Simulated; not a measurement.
# MgI2, a composed functional: a self-consistent calculation at fixed positions

Program: an electronic-structure code (development build), plane waves with its own PAW datasets. The cell is strained, with displaced atoms. It was generated, and needn't be a real material.

## Input

Lengths are in Å, energies in eV and positions fractional. Keys for the starting density, mixing and convergence are left out.

```yaml
crystal:
  lattice:
    - [4.135442, 0.013337, 0.006889]
    - [-2.05617, 3.579641, 0.016123]
    - [0.011448, 0.037548, 6.788714]
  atoms:
    - { symbol: Mg, position: [0.99773, 0.003399, 0.006132] }
    - { symbol: I, position: [0.32493, 0.64613, 0.249144] }
    - { symbol: I, position: [0.660182, 0.31814, 0.74535] }
kpoints:
  mp_grid: { grid: [3, 3, 2], shift: [0, 0, 0] }
magnetization:
  spin_polarized: false
scf:
  occupations: { method: fermi_dirac }
hamiltonian:
  pseudopotentials: { kind: paw }
  xc:
    exchange: pbe
    correlation: pbe
    exx: { coeff: 0.149, omega: 0.26 }
basis:
  ecutwfc: 420
```

## Result

The hybrid ran on the mesh above. Its free energy and density were then corrected to a 5×5×3 mesh, by adding the change that a PBE run showed between the two meshes.

- Free energy: -16958.6031 eV per cell, -5652.8677 eV per atom (its zero depends on the PAW datasets)
- Valence electrons: 44
- k-points at the start of the run: 10
- Spin: not polarised

Electrons near each atom are the smooth valence density's integral over a sphere (radii in Å: Mg 1.40, I 1.40). The spheres may overlap, only waves up to 11 Å⁻¹ are summed, and the values aren't ionic charges.

| Atom | Electrons |
|---|---|
| Mg 1 | 8.77 |
| I 2 | 15.15 |
| I 3 | 15.14 |

Long-wave Fourier components of the smooth valence density, as its integral over the cell times exp(-iG·r), in electrons:

| h k l | d, Å | Re | Im |
|---|---|---|---|
| 0 0 1 | 6.788 | 8.63 | -0.33 |
| 1 0 0 | 3.592 | -3.97 | -0.43 |
| 0 1 0 | 3.586 | -4.35 | -1.51 |
| 1 -1 0 | 3.573 | -3.83 | 1.02 |
| 0 0 2 | 3.394 | -15.0 | -1.35 |
| 1 0 1 | 3.186 | -11.2 | -1.36 |
| 0 1 1 | 3.185 | 25.4 | 1.93 |
| 1 -1 -1 | 3.165 | -11.2 | 2.07 |
| 1 0 -1 | 3.164 | 25.6 | 0.92 |
| 1 -1 1 | 3.158 | 25.7 | -0.91 |
| 0 1 -1 | 3.157 | -10.8 | -1.60 |
| 0 1 2 | 2.479 | 14.7 | 0.56 |
| 1 0 2 | 2.478 | 15.0 | 0.29 |
| 1 -1 -2 | 2.464 | 14.8 | -0.11 |

This state isn't known to be the ground state.
